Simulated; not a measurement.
# C2Te2Pd, PBE: a self-consistent calculation at fixed positions

Program: an electronic-structure code (development build), plane waves with its own PAW datasets. The cell is a known structure type with other elements put in, then strained and with its atoms displaced. It was generated, and needn't be a real material.

## Input

Lengths are in Å, energies in eV and positions fractional. Keys for the starting density, mixing and convergence are left out.

```yaml
crystal:
  lattice:
    - [2.444242, 4.215796, -0.023857]
    - [-2.410462, 4.196294, -0.016539]
    - [-0.007223, -0.023021, 4.732595]
  atoms:
    - { symbol: C, position: [0.007691, 0.968482, 0.366955] }
    - { symbol: C, position: [0.991138, 0.994143, 0.634232] }
    - { symbol: Te, position: [0.324178, 0.321391, 0.285192] }
    - { symbol: Te, position: [0.660724, 0.647415, 0.720901] }
    - { symbol: Pd, position: [0.012078, 0.96909, 0.002886] }
kpoints:
  mp_grid: { grid: [4, 4, 4], shift: [0.5, 0.5, 0.0] }
magnetization:
  spin_polarized: false
scf:
  occupations: { method: fermi_dirac }
  lower_state_search: "off"
hamiltonian:
  pseudopotentials: { kind: paw }
  xc: pbe
basis:
  ecutwfc: 420
```

## Result

- Free energy: -21428.3452 eV per cell, -4285.6690 eV per atom (its zero depends on the PAW datasets)
- Energy extrapolated to zero smearing: -21428.2926 eV per cell
- Valence electrons: 58
- k-points at the start of the run: 32
- Spin: not polarised

Electrons near each atom are the smooth valence density's integral over a sphere (radii in Å: C 1.06, Te 1.40, Pd 1.40). The spheres may overlap, only waves up to 11 Å⁻¹ are summed, and the values aren't ionic charges.

| Atom | Electrons |
|---|---|
| C 1 | 4.61 |
| C 2 | 4.56 |
| Te 3 | 13.85 |
| Te 4 | 13.84 |
| Pd 5 | 18.24 |

Long-wave Fourier components of the smooth valence density, as its integral over the cell times exp(-iG·r), in electrons:

| h k l | d, Å | Re | Im |
|---|---|---|---|
| 0 0 1 | 4.732 | 5.58 | -0.16 |
| 1 0 0 | 4.219 | 8.63 | -1.60 |
| 1 1 0 | 4.206 | 8.69 | 0.74 |
| 0 1 0 | 4.190 | 7.69 | 2.24 |
| 1 0 -1 | 3.161 | 27.4 | 0.51 |
| 1 1 -1 | 3.159 | -5.88 | -1.19 |
| 0 1 -1 | 3.141 | 26.3 | 4.22 |
| 1 0 1 | 3.138 | -6.06 | -1.54 |
| 0 1 1 | 3.134 | -5.23 | 0.65 |
| 1 1 1 | 3.129 | 27.0 | 3.14 |
| 2 1 0 | 2.437 | 28.0 | 3.76 |
| 1 -1 0 | 2.427 | 27.8 | -3.71 |
| 1 2 0 | 2.420 | 27.1 | 7.39 |
| 0 0 2 | 2.366 | -4.52 | 0.17 |

This state isn't known to be the ground state.
